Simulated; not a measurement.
# S4Cs2Fe2, a composed functional: a self-consistent calculation at fixed positions

Program: an electronic-structure code (development build), plane waves with its own PAW datasets. The cell matches entry 1534325 of the Crystallography Open Database, at 1.010 times its volume per atom.

## Input

Lengths are in Å, energies in eV and positions fractional. Keys for the starting density, mixing and convergence are left out.

```yaml
crystal:
  lattice:
    - [0.0, 0.0, 5.438425]
    - [7.154238, 0.0, 0.0]
    - [3.577119, 5.980261, -2.719212]
  atoms:
    - { symbol: S, position: [0.0, 0.244, 0.0] }
    - { symbol: S, position: [0.0, 0.756, 0.0] }
    - { symbol: Cs, position: [0.329, 0.671, 0.658] }
    - { symbol: Cs, position: [0.671, 0.329, 0.342] }
    - { symbol: Fe, position: [0.242, 0.0, 0.0] }
    - { symbol: Fe, position: [0.758, 0.0, 0.0] }
    - { symbol: S, position: [0.651, 0.849, 0.302] }
    - { symbol: S, position: [0.349, 0.151, 0.698] }
kpoints:
  mp_grid: { grid: [2, 2, 2], shift: [0, 0, 0] }
magnetization:
  spin_polarized: false
scf:
  occupations: { method: fermi_dirac }
hamiltonian:
  pseudopotentials: { kind: paw }
  xc: { exchange: pbe, correlation: pbe, exx: { coeff: 0.167 } }
basis:
  ecutwfc: 420
```

## Result

The hybrid ran on the mesh above. Its free energy and density were then corrected to a 4×3×3 mesh, by adding the change that a PBE run showed between the two meshes.

- Free energy: -23919.2939 eV per cell, -2989.9117 eV per atom (its zero depends on the PAW datasets)
- Valence electrons: 74
- k-points at the start of the run: 5
- Spin: not polarised

Electrons near each atom are the smooth valence density's integral over a sphere (radii in Å: S 1.32, Cs 1.40, Fe 1.40). The spheres may overlap, only waves up to 11 Å⁻¹ are summed, and the values aren't ionic charges.

| Atom | Electrons |
|---|---|
| S 1 | 5.37 |
| S 2 | 5.37 |
| Cs 3 | 6.69 |
| Cs 4 | 6.69 |
| Fe 5 | 16.02 |
| Fe 6 | 16.02 |
| S 7 | 5.30 |
| S 8 | 5.30 |

Long-wave Fourier components of the smooth valence density, as its integral over the cell times exp(-iG·r), in electrons:

| h k l | d, Å | Re | Im |
|---|---|---|---|
| 0 1 0 | 6.140 | 29.0 | 0.00 |
| 0 1 1 | 6.140 | 29.0 | 0.00 |
| 0 0 1 | 5.980 | 28.5 | 0.00 |
| 1 0 -1 | 4.951 | -0.30 | 0.00 |
| 1 0 0 | 4.951 | -0.30 | 0.00 |
| 1 1 0 | 4.330 | 3.61 | 0.00 |
| 1 -1 -1 | 4.330 | 3.61 | 0.00 |
| 0 2 1 | 3.577 | 32.7 | 0.00 |
| 1 1 -1 | 3.507 | -0.66 | 0.00 |
| 1 -1 0 | 3.507 | -0.66 | 0.00 |
| 1 -1 -2 | 3.507 | -0.66 | 0.00 |
| 1 1 1 | 3.507 | -0.66 | 0.00 |
| 0 1 2 | 3.483 | 26.3 | 0.00 |
| 0 1 -1 | 3.483 | 26.3 | 0.00 |

This state isn't known to be the ground state.
